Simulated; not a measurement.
# SnS4Cu2Hg, a composed functional: a self-consistent calculation at fixed positions

Program: an electronic-structure code (development build), plane waves with its own PAW datasets. The cell is a known structure type with other elements put in, then strained and with its atoms displaced. It was generated, and needn't be a real material.

## Input

Lengths are in Å, energies in eV and positions fractional. Keys for the starting density, mixing and convergence are left out.

```yaml
crystal:
  lattice:
    - [-0.044729, 5.623837, -0.196614]
    - [5.774151, -0.044729, 0.100897]
    - [2.765889, 2.982125, -5.745239]
  atoms:
    - { symbol: Sn, position: [0.504767, 0.53613, 0.979687] }
    - { symbol: S, position: [0.400419, 0.432559, 0.651245] }
    - { symbol: S, position: [0.545687, 0.127871, 0.277619] }
    - { symbol: S, position: [0.826334, 0.85063, 0.730599] }
    - { symbol: S, position: [0.117284, 0.596636, 0.303123] }
    - { symbol: Cu, position: [0.737634, 0.219089, 0.574182] }
    - { symbol: Cu, position: [0.206111, 0.763324, 0.501288] }
    - { symbol: Hg, position: [0.966009, 0.036704, 0.023496] }
kpoints:
  mp_grid: { grid: [4, 4, 3], shift: [0.5, 0.5, 0.0] }
magnetization:
  spin_polarized: false
scf:
  occupations: { method: fermi_dirac, width: 0.0114 }
  lower_state_search: "off"
hamiltonian:
  pseudopotentials: { kind: paw }
  xc: { exchange: slater, correlation: lda }
basis:
  ecutwfc: 420
```

## Result

- Free energy: -35991.3328 eV per cell, -4498.9166 eV per atom (its zero depends on the PAW datasets)
- Energy extrapolated to zero smearing: -35991.3328 eV per cell
- Valence electrons: 96
- k-points at the start of the run: 24
- Spin: not polarised

Electrons near each atom are the smooth valence density's integral over a sphere (radii in Å: Sn 1.40, S 1.32, Cu 1.40, Hg 1.40). The spheres may overlap, only waves up to 11 Å⁻¹ are summed, and the values aren't ionic charges.

| Atom | Electrons |
|---|---|
| Sn 1 | 12.50 |
| S 2 | 5.19 |
| S 3 | 5.25 |
| S 4 | 5.72 |
| S 5 | 5.31 |
| Cu 6 | 18.60 |
| Cu 7 | 18.88 |
| Hg 8 | 18.47 |

Long-wave Fourier components of the smooth valence density, as its integral over the cell times exp(-iG·r), in electrons:

| h k l | d, Å | Re | Im |
|---|---|---|---|
| 0 0 1 | 5.685 | -10.2 | 6.29 |
| 0 1 0 | 5.218 | 8.14 | 0.05 |
| 1 0 1 | 5.176 | -7.33 | 2.67 |
| 0 1 1 | 5.077 | 7.39 | -5.53 |
| 1 0 0 | 4.902 | 5.95 | 4.00 |
| 1 -1 0 | 4.052 | -7.43 | 4.60 |
| 1 1 1 | 3.996 | -6.67 | -5.29 |
| 1 -1 1 | 3.420 | 46.0 | 14.8 |
| 1 1 2 | 3.308 | 51.4 | -21.1 |
| 1 0 2 | 3.245 | 20.4 | -6.53 |
| 1 1 0 | 3.231 | 48.8 | 15.1 |
| 0 1 -1 | 3.218 | -1.55 | -0.85 |
| 1 -1 -1 | 3.191 | 48.7 | 7.81 |
| 0 1 2 | 3.119 | -7.28 | -2.93 |

This state isn't known to be the ground state.
